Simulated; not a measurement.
# Mg4Ge2O7F, PBE: a self-consistent calculation at fixed positions

Program: an electronic-structure code (development build), plane waves with its own PAW datasets. The cell is a crystal's, with a point defect. It was generated, and needn't be a real material.

## Input

Lengths are in Å, energies in eV and positions fractional. Keys for the starting density, mixing and convergence are left out.

```yaml
crystal:
  lattice:
    - [0.020821, 4.302743, 4.088899]
    - [4.527527, -0.131896, 4.241616]
    - [4.287024, 4.214958, 0.108606]
  atoms:
    - { symbol: Mg, position: [0.995563, 0.003017, 0.001642] }
    - { symbol: Mg, position: [0.499951, 0.997894, 0.004298] }
    - { symbol: Mg, position: [0.990808, 0.008724, 0.497497] }
    - { symbol: Mg, position: [0.994442, 0.493415, 0.008885] }
    - { symbol: Ge, position: [0.626335, 0.620301, 0.628557] }
    - { symbol: Ge, position: [0.377175, 0.365449, 0.372636] }
    - { symbol: O, position: [0.757494, 0.75169, 0.238896] }
    - { symbol: O, position: [0.249519, 0.744038, 0.255691] }
    - { symbol: O, position: [0.747461, 0.753915, 0.75488] }
    - { symbol: F, position: [0.75191, 0.247704, 0.24357] }
    - { symbol: O, position: [0.742991, 0.252148, 0.754289] }
    - { symbol: O, position: [0.253216, 0.248, 0.747187] }
    - { symbol: O, position: [0.247273, 0.752486, 0.745276] }
    - { symbol: O, position: [0.24663, 0.251713, 0.253941] }
kpoints:
  mp_grid: { grid: [4, 4, 4], shift: [0.5, 0.5, 0.0] }
magnetization:
  spin_polarized: false
scf:
  occupations: { method: fermi_dirac }
  lower_state_search: "off"
hamiltonian:
  pseudopotentials: { kind: paw }
  xc: pbe
basis:
  ecutwfc: 420
```

## Result

- Free energy: -21075.3151 eV per cell, -1505.3796 eV per atom (its zero depends on the PAW datasets)
- Energy extrapolated to zero smearing: -21075.2877 eV per cell
- Valence electrons: 117
- k-points at the start of the run: 32
- Spin: not polarised

Electrons near each atom are the smooth valence density's integral over a sphere (radii in Å: Mg 1.40, Ge 1.40, O 0.95, F 0.96). The spheres may overlap, only waves up to 11 Å⁻¹ are summed, and the values aren't ionic charges.

| Atom | Electrons |
|---|---|
| Mg 1 | 9.50 |
| Mg 2 | 9.51 |
| Mg 3 | 9.48 |
| Mg 4 | 9.41 |
| Ge 5 | 13.80 |
| Ge 6 | 14.13 |
| O 7 | 5.74 |
| O 8 | 5.67 |
| O 9 | 5.72 |
| F 10 | 6.81 |
| O 11 | 5.71 |
| O 12 | 5.76 |
| O 13 | 5.71 |
| O 14 | 5.77 |

Long-wave Fourier components of the smooth valence density, as its integral over the cell times exp(-iG·r), in electrons:

| h k l | d, Å | Re | Im |
|---|---|---|---|
| 0 1 0 | 5.131 | 0.69 | -2.32 |
| 1 1 1 | 4.934 | 0.10 | -0.56 |
| 1 0 0 | 4.889 | 0.38 | 1.81 |
| 0 0 1 | 4.767 | 1.05 | -1.66 |
| 0 1 1 | 4.386 | -1.51 | 0.43 |
| 1 0 1 | 4.321 | 0.41 | 0.35 |
| 1 1 0 | 4.105 | 0.61 | 0.13 |
| 1 -1 0 | 3.158 | 18.4 | 0.08 |
| 1 2 1 | 3.093 | -19.9 | -1.63 |
| 1 1 2 | 3.004 | -19.6 | -0.28 |
| 0 1 -1 | 2.988 | 19.7 | 0.68 |
| 2 1 1 | 2.964 | -17.8 | -0.89 |
| 1 0 -1 | 2.910 | 17.6 | 2.18 |
| 0 2 1 | 2.713 | 26.0 | 2.50 |

This state isn't known to be the ground state.
